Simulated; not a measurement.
# Au8Yb4, r2SCAN: a self-consistent calculation at fixed positions

Program: an electronic-structure code (development build), plane waves with its own PAW datasets. The cell is a known structure type with other elements put in, at an estimated volume. It was generated, and needn't be a real material.

## Input

Lengths are in Å, energies in eV and positions fractional. Keys for the starting density, mixing and convergence are left out.

```yaml
crystal:
  lattice:
    - [2.641226, 4.574737, 0.0]
    - [-2.641226, 4.574737, 0.0]
    - [0.0, 0.0, 9.198024]
  atoms:
    - { symbol: Au, position: [0.167, 0.167, 0.25] }
    - { symbol: Au, position: [0.833, 0.334, 0.75] }
    - { symbol: Au, position: [0.666, 0.167, 0.25] }
    - { symbol: Au, position: [0.833, 0.833, 0.75] }
    - { symbol: Au, position: [0.167, 0.666, 0.25] }
    - { symbol: Au, position: [0.334, 0.833, 0.75] }
    - { symbol: Au, position: [0.0, 0.0, 0.0] }
    - { symbol: Au, position: [0.0, 0.0, 0.5] }
    - { symbol: Yb, position: [0.3333, 0.3334, 0.939] }
    - { symbol: Yb, position: [0.6666, 0.6667, 0.439] }
    - { symbol: Yb, position: [0.3333, 0.3334, 0.561] }
    - { symbol: Yb, position: [0.6667, 0.6667, 0.061] }
kpoints:
  mp_grid: { grid: [4, 4, 2], shift: [0.0, 0.0, 0.0] }
magnetization:
  spin_polarized: false
scf:
  occupations: { method: fermi_dirac, width: 0.0497 }
  lower_state_search: standard
hamiltonian:
  pseudopotentials: { kind: paw }
  xc: r2scan
basis:
  ecutwfc: 500
```

## Result

- Free energy: -160538.4274 eV per cell, -13378.2023 eV per atom (its zero depends on the PAW datasets)
- Energy extrapolated to zero smearing: -160538.4020 eV per cell
- Valence electrons: 248
- k-points at the start of the run: 14
- Spin: not polarised

Electrons near each atom are the smooth valence density's integral over a sphere (radii in Å: Au 1.40, Yb 1.40). The spheres may overlap, only waves up to 11 Å⁻¹ are summed, and the values aren't ionic charges.

| Atom | Electrons |
|---|---|
| Au 1 | 18.18 |
| Au 2 | 18.18 |
| Au 3 | 18.18 |
| Au 4 | 18.18 |
| Au 5 | 18.18 |
| Au 6 | 18.18 |
| Au 7 | 18.12 |
| Au 8 | 18.12 |
| Yb 9 | 22.14 |
| Yb 10 | 22.14 |
| Yb 11 | 22.14 |
| Yb 12 | 22.14 |

Long-wave Fourier components of the smooth valence density, as the integral over the cell of the density times exp(-iG·r), in electrons:

| h k l | d, Å | Re | Im |
|---|---|---|---|
| 0 0 2 | 4.599 | -3.81 | 0.00 |
| 0 1 0 | 4.575 | 5.80 | 0.01 |
| 1 0 0 | 4.575 | 5.81 | -0.01 |
| 1 1 0 | 4.575 | 5.81 | 0.01 |
| 0 1 1 | 4.096 | -0.54 | -0.01 |
| 0 1 -1 | 4.096 | 0.54 | 0.01 |
| 1 0 1 | 4.096 | -0.53 | 0.01 |
| 1 0 -1 | 4.096 | 0.55 | 0.00 |
| 1 1 1 | 4.096 | 0.53 | 0.01 |
| 1 1 -1 | 4.096 | -0.55 | 0.00 |
| 0 1 2 | 3.243 | -11.9 | 0.01 |
| 0 1 -2 | 3.243 | -11.9 | 0.01 |
| 1 0 2 | 3.243 | -11.9 | -0.01 |
| 1 0 -2 | 3.243 | -11.9 | 0.00 |

This state isn't known to be the ground state.
